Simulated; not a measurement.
# Tl4S4, r2SCAN: a self-consistent calculation at fixed positions

Program: an electronic-structure code (development build), plane waves with its own PAW datasets. The cell is a known structure type with other elements put in, at an estimated volume. It was generated, and needn't be a real material.

## Input

Lengths are in Å, energies in eV and positions fractional. Keys for the starting density, mixing and convergence are left out.

```yaml
crystal:
  lattice:
    - [-3.858333, 3.858333, 3.367622]
    - [3.858333, -3.858333, 3.367622]
    - [3.858333, 3.858333, -3.367622]
  atoms:
    - { symbol: Tl, position: [0.25, 0.25, 0.0] }
    - { symbol: Tl, position: [0.75, 0.75, 0.0] }
    - { symbol: Tl, position: [0.75, 0.25, 0.5] }
    - { symbol: Tl, position: [0.25, 0.75, 0.5] }
    - { symbol: S, position: [0.679, 0.179, 0.858] }
    - { symbol: S, position: [0.179, 0.321, 0.5] }
    - { symbol: S, position: [0.321, 0.821, 0.142] }
    - { symbol: S, position: [0.821, 0.679, 0.5] }
kpoints:
  mp_grid: { grid: [4, 4, 4], shift: [0.0, 0.0, 0.0] }
magnetization:
  spin_polarized: false
scf:
  occupations: { method: fermi_dirac }
  lower_state_search: "off"
hamiltonian:
  pseudopotentials: { kind: paw }
  xc: r2scan
basis:
  ecutwfc: 500
```

## Result

- Free energy: -49460.1010 eV per cell, -6182.5126 eV per atom (its zero depends on the PAW datasets)
- Energy extrapolated to zero smearing: -49460.0994 eV per cell
- Valence electrons: 76
- k-points at the start of the run: 13
- Spin: not polarised

Electrons near each atom are the smooth valence density's integral over a sphere (radii in Å: Tl 1.40, S 1.32). The spheres may overlap, only waves up to 11 Å⁻¹ are summed, and the values aren't ionic charges.

| Atom | Electrons |
|---|---|
| Tl 1 | 11.17 |
| Tl 2 | 11.17 |
| Tl 3 | 11.30 |
| Tl 4 | 11.30 |
| S 5 | 5.24 |
| S 6 | 5.24 |
| S 7 | 5.24 |
| S 8 | 5.24 |

Long-wave Fourier components of the smooth valence density, as its integral over the cell times exp(-iG·r), in electrons:

| h k l | d, Å | Re | Im |
|---|---|---|---|
| 0 0 1 | 5.457 | -3.42 | 0.00 |
| 1 -1 0 | 5.457 | -3.42 | 0.00 |
| 1 -1 1 | 3.858 | 25.2 | 0.00 |
| 1 -1 -1 | 3.858 | 25.2 | 0.00 |
| 1 1 -1 | 3.368 | -18.0 | 0.00 |
| 0 1 1 | 3.071 | 7.74 | 0.00 |
| 0 1 -2 | 3.071 | -7.74 | 0.00 |
| 1 0 1 | 3.071 | -7.74 | 0.00 |
| 1 0 -2 | 3.071 | 7.74 | 0.00 |
| 1 -2 0 | 3.071 | -7.74 | 0.00 |
| 1 -2 1 | 3.071 | 7.74 | 0.00 |
| 2 -1 0 | 3.071 | 7.74 | 0.00 |
| 2 -1 -1 | 3.071 | -7.74 | 0.00 |
| 0 2 -1 | 2.866 | -1.87 | 0.00 |

This state isn't known to be the ground state.
